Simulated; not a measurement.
# Ag2Cd4As2Se8, LDA: a self-consistent calculation at fixed positions

Program: an electronic-structure code (development build), plane waves with its own PAW datasets. The cell is a slab in vacuum. It was generated, and needn't be a real material.

## Input

Lengths are in Å, energies in eV and positions fractional. Keys for the starting density, mixing and convergence are left out.

```yaml
crystal:
  lattice:
    - [6.683635, 0.0, 0.0]
    - [0.009659, 8.243689, 0.0]
    - [0.0, 0.0, 22.07810511]
  atoms:
    - { symbol: Ag, position: [0.510219, 0.994446, 0.4544945] }
    - { symbol: Ag, position: [0.034116, 0.507091, 0.54953242] }
    - { symbol: Cd, position: [0.500944, 0.254777, 0.61500319] }
    - { symbol: Cd, position: [0.026499, 0.272718, 0.40684883] }
    - { symbol: Cd, position: [0.52439, 0.723025, 0.60312499] }
    - { symbol: Cd, position: [0.999681, 0.77029, 0.403697] }
    - { symbol: As, position: [0.543886, 0.514147, 0.43477487] }
    - { symbol: As, position: [0.013138, 0.037409, 0.56103008] }
    - { symbol: Se, position: [0.386671, 0.262236, 0.40519459] }
    - { symbol: Se, position: [0.894621, 0.257729, 0.59017978] }
    - { symbol: Se, position: [0.416661, 0.719552, 0.38499681] }
    - { symbol: Se, position: [0.882803, 0.786968, 0.61320871] }
    - { symbol: Se, position: [0.347138, 0.006892, 0.54441634] }
    - { symbol: Se, position: [0.855714, 0.494381, 0.4410613] }
    - { symbol: Se, position: [0.415106, 0.499465, 0.54811357] }
    - { symbol: Se, position: [0.904777, 0.984615, 0.44577305] }
kpoints:
  mp_grid: { grid: [3, 3, 1], shift: [0.0, 0.5, 0.0] }
magnetization:
  spin_polarized: false
scf:
  occupations: { method: fermi_dirac, width: 0.0361 }
hamiltonian:
  pseudopotentials: { kind: paw }
  xc: lda
efield:
  axis: 3
  dipole_correction: true
  amplitude: 0.072
basis:
  ecutwfc: 420
```

## Result

- Free energy: -99994.9966 eV per cell, -6249.6873 eV per atom (its zero depends on the PAW datasets)
- Energy extrapolated to zero smearing: -99994.9912 eV per cell
- Valence electrons: 276
- k-points at the start of the run: 5
- Spin: not polarised

Electrons near each atom are the smooth valence density's integral over a sphere (radii in Å: Ag 1.40, Cd 1.40, As 1.40, Se 1.40). The spheres may overlap, only waves up to 11 Å⁻¹ are summed, and the values aren't ionic charges.

| Atom | Electrons |
|---|---|
| Ag 1 | 18.21 |
| Ag 2 | 18.10 |
| Cd 3 | 18.68 |
| Cd 4 | 18.97 |
| Cd 5 | 18.86 |
| Cd 6 | 19.08 |
| As 7 | 14.59 |
| As 8 | 14.45 |
| Se 9 | 15.13 |
| Se 10 | 15.38 |
| Se 11 | 15.12 |
| Se 12 | 14.98 |
| Se 13 | 15.31 |
| Se 14 | 15.56 |
| Se 15 | 15.19 |
| Se 16 | 15.47 |

Long-wave Fourier components of the smooth valence density, as its integral over the cell times exp(-iG·r), in electrons:

| h k l | d, Å | Re | Im |
|---|---|---|---|
| 0 0 1 | 22.078 | -237 | 0.45 |
| 0 0 2 | 11.039 | 138 | 1.44 |
| 0 1 0 | 8.244 | -5.62 | -1.14 |
| 0 1 1 | 7.723 | 7.52 | 5.12 |
| 0 1 -1 | 7.723 | 0.56 | 0.29 |
| 0 0 3 | 7.359 | -19.3 | -5.79 |
| 1 0 0 | 6.684 | -1.26 | 2.13 |
| 0 1 2 | 6.605 | -4.66 | -8.73 |
| 0 1 -2 | 6.605 | 4.77 | -3.18 |
| 1 0 1 | 6.397 | -10.1 | -9.05 |
| 1 0 -1 | 6.397 | 8.20 | 6.72 |
| 1 0 2 | 5.717 | 15.0 | 9.97 |
| 1 0 -2 | 5.717 | -4.21 | -12.7 |
| 0 0 4 | 5.519 | -76.1 | 10.0 |

This state isn't known to be the ground state.
